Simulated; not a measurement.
# Br12Ni4, r2SCAN: a self-consistent calculation at fixed positions

Program: an electronic-structure code (development build), plane waves with its own PAW datasets. The cell is a known structure type with other elements put in, then strained and with its atoms displaced. It was generated, and needn't be a real material.

## Input

Lengths are in Å, energies in eV and positions fractional. Keys for the starting density, mixing and convergence are left out.

```yaml
crystal:
  lattice:
    - [-3.622512, 5.08541, -0.057666]
    - [3.785846, -0.006671, 10.39065]
    - [3.710775, 5.14794, 0.021917]
  atoms:
    - { symbol: Br, position: [0.290902, 0.076115, 0.440071] }
    - { symbol: Br, position: [0.792141, 0.065131, 0.980808] }
    - { symbol: Br, position: [0.990885, 0.425306, 0.766668] }
    - { symbol: Br, position: [0.452605, 0.428387, 0.287194] }
    - { symbol: Br, position: [0.724104, 0.923895, 0.553714] }
    - { symbol: Br, position: [0.211982, 0.927311, 0.008075] }
    - { symbol: Br, position: [0.002026, 0.567537, 0.212269] }
    - { symbol: Br, position: [0.550175, 0.575595, 0.732449] }
    - { symbol: Ni, position: [0.049266, 0.07726, 0.1973] }
    - { symbol: Ni, position: [0.226165, 0.426502, 0.025247] }
    - { symbol: Ni, position: [0.962759, 0.912377, 0.800695] }
    - { symbol: Ni, position: [0.785185, 0.587234, 0.959049] }
    - { symbol: Br, position: [0.344686, 0.250018, 0.908011] }
    - { symbol: Br, position: [0.919524, 0.249648, 0.339258] }
    - { symbol: Br, position: [0.634661, 0.738897, 0.079381] }
    - { symbol: Br, position: [0.076503, 0.74094, 0.678949] }
kpoints:
  mp_grid: { grid: [3, 2, 3], shift: [0.5, 0.5, 0.5] }
magnetization:
  spin_polarized: false
scf:
  occupations: { method: fermi_dirac }
  lower_state_search: "off"
hamiltonian:
  pseudopotentials: { kind: paw }
  xc: r2scan
basis:
  ecutwfc: 500
```

## Result

- Free energy: -56900.4451 eV per cell, -3556.2778 eV per atom (its zero depends on the PAW datasets)
- Energy extrapolated to zero smearing: -56900.1436 eV per cell
- Valence electrons: 156
- k-points at the start of the run: 9
- Spin: not polarised

Electrons near each atom are the smooth valence density's integral over a sphere (radii in Å: Br 1.40, Ni 1.38). The spheres may overlap, only waves up to 11 Å⁻¹ are summed, and the values aren't ionic charges.

| Atom | Electrons |
|---|---|
| Br 1 | 6.05 |
| Br 2 | 6.06 |
| Br 3 | 6.02 |
| Br 4 | 6.05 |
| Br 5 | 6.06 |
| Br 6 | 6.10 |
| Br 7 | 6.07 |
| Br 8 | 6.15 |
| Ni 9 | 17.64 |
| Ni 10 | 17.63 |
| Ni 11 | 17.68 |
| Ni 12 | 17.96 |
| Br 13 | 6.12 |
| Br 14 | 6.07 |
| Br 15 | 6.18 |
| Br 16 | 6.23 |

Long-wave Fourier components of the smooth valence density, as its integral over the cell times exp(-iG·r), in electrons:

| h k l | d, Å | Re | Im |
|---|---|---|---|
| 0 1 0 | 10.349 | -1.03 | 2.40 |
| 0 1 1 | 5.792 | -42.6 | 1.11 |
| 0 0 1 | 5.749 | 47.2 | 2.72 |
| 1 -1 0 | 5.718 | 47.0 | -1.81 |
| 1 0 0 | 5.651 | 41.3 | -1.30 |
| 0 2 0 | 5.174 | 38.0 | -1.27 |
| 1 0 1 | 5.116 | -0.13 | 0.13 |
| 1 -1 1 | 4.600 | 35.0 | -0.26 |
| 1 1 1 | 4.573 | -30.4 | -0.70 |
| 0 2 1 | 4.563 | -2.92 | -3.99 |
| 1 -2 0 | 4.539 | -3.71 | -3.40 |
| 0 1 -1 | 4.500 | 4.84 | 4.07 |
| 1 1 0 | 4.440 | -2.33 | 0.75 |
| 1 -1 -1 | 3.666 | 6.31 | -0.63 |

This state isn't known to be the ground state.
